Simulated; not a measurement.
# Sn4Se4, r2SCAN: a self-consistent calculation at fixed positions

Program: an electronic-structure code (development build), plane waves with its own PAW datasets. The cell is strained, with displaced atoms. It was generated, and needn't be a real material.

## Input

Lengths are in Å, energies in eV and positions fractional. Keys for the starting density, mixing and convergence are left out.

```yaml
crystal:
  lattice:
    - [4.643942, -0.041424, -0.035652]
    - [-0.10746, 11.731252, 0.007932]
    - [-0.033494, 0.002873, 4.245317]
  atoms:
    - { symbol: Sn, position: [0.105456, 0.117393, 0.261971] }
    - { symbol: Sn, position: [0.917856, 0.892839, 0.781422] }
    - { symbol: Sn, position: [0.591256, 0.379933, 0.744105] }
    - { symbol: Sn, position: [0.366591, 0.603355, 0.328424] }
    - { symbol: Se, position: [0.457619, 0.852497, 0.194612] }
    - { symbol: Se, position: [0.537719, 0.14972, 0.787207] }
    - { symbol: Se, position: [0.996324, 0.61805, 0.773551] }
    - { symbol: Se, position: [0.054033, 0.355812, 0.263487] }
kpoints:
  mp_grid: { grid: [4, 2, 4], shift: [0.5, 0.0, 0.0] }
magnetization:
  spin_polarized: false
scf:
  occupations: { method: gaussian, width: 0.1349 }
  lower_state_search: "off"
hamiltonian:
  pseudopotentials: { kind: paw }
  xc: r2scan
basis:
  ecutwfc: 500
```

## Result

- Free energy: -46069.6795 eV per cell, -5758.7099 eV per atom (its zero depends on the PAW datasets)
- Energy extrapolated to zero smearing: -46069.6795 eV per cell
- Valence electrons: 120
- k-points at the start of the run: 16
- Spin: not polarised

Electrons near each atom are the smooth valence density's integral over a sphere (radii in Å: Sn 1.40, Se 1.40). The spheres may overlap, only waves up to 11 Å⁻¹ are summed, and the values aren't ionic charges.

| Atom | Electrons |
|---|---|
| Sn 1 | 11.97 |
| Sn 2 | 11.93 |
| Sn 3 | 12.00 |
| Sn 4 | 12.05 |
| Se 5 | 14.92 |
| Se 6 | 14.97 |
| Se 7 | 14.99 |
| Se 8 | 14.95 |

Long-wave Fourier components of the smooth valence density, as its integral over the cell times exp(-iG·r), in electrons:

| h k l | d, Å | Re | Im |
|---|---|---|---|
| 0 1 0 | 11.730 | -2.63 | -3.56 |
| 0 2 0 | 5.865 | -2.88 | -0.09 |
| 1 0 0 | 4.643 | 1.58 | -7.99 |
| 1 -1 0 | 4.344 | -10.2 | 2.38 |
| 1 1 0 | 4.291 | -4.91 | 4.61 |
| 0 0 1 | 4.245 | 4.28 | 1.35 |
| 0 1 1 | 3.993 | 8.99 | 0.97 |
| 0 1 -1 | 3.990 | 8.09 | 3.70 |
| 0 3 0 | 3.910 | -4.80 | 7.86 |
| 1 -2 0 | 3.673 | 17.5 | 2.18 |
| 1 2 0 | 3.609 | -6.28 | -2.24 |
| 0 2 1 | 3.441 | 8.15 | 7.61 |
| 0 2 -1 | 3.437 | -13.1 | 1.76 |
| 1 0 -1 | 3.157 | 26.9 | 5.32 |

This state isn't known to be the ground state.
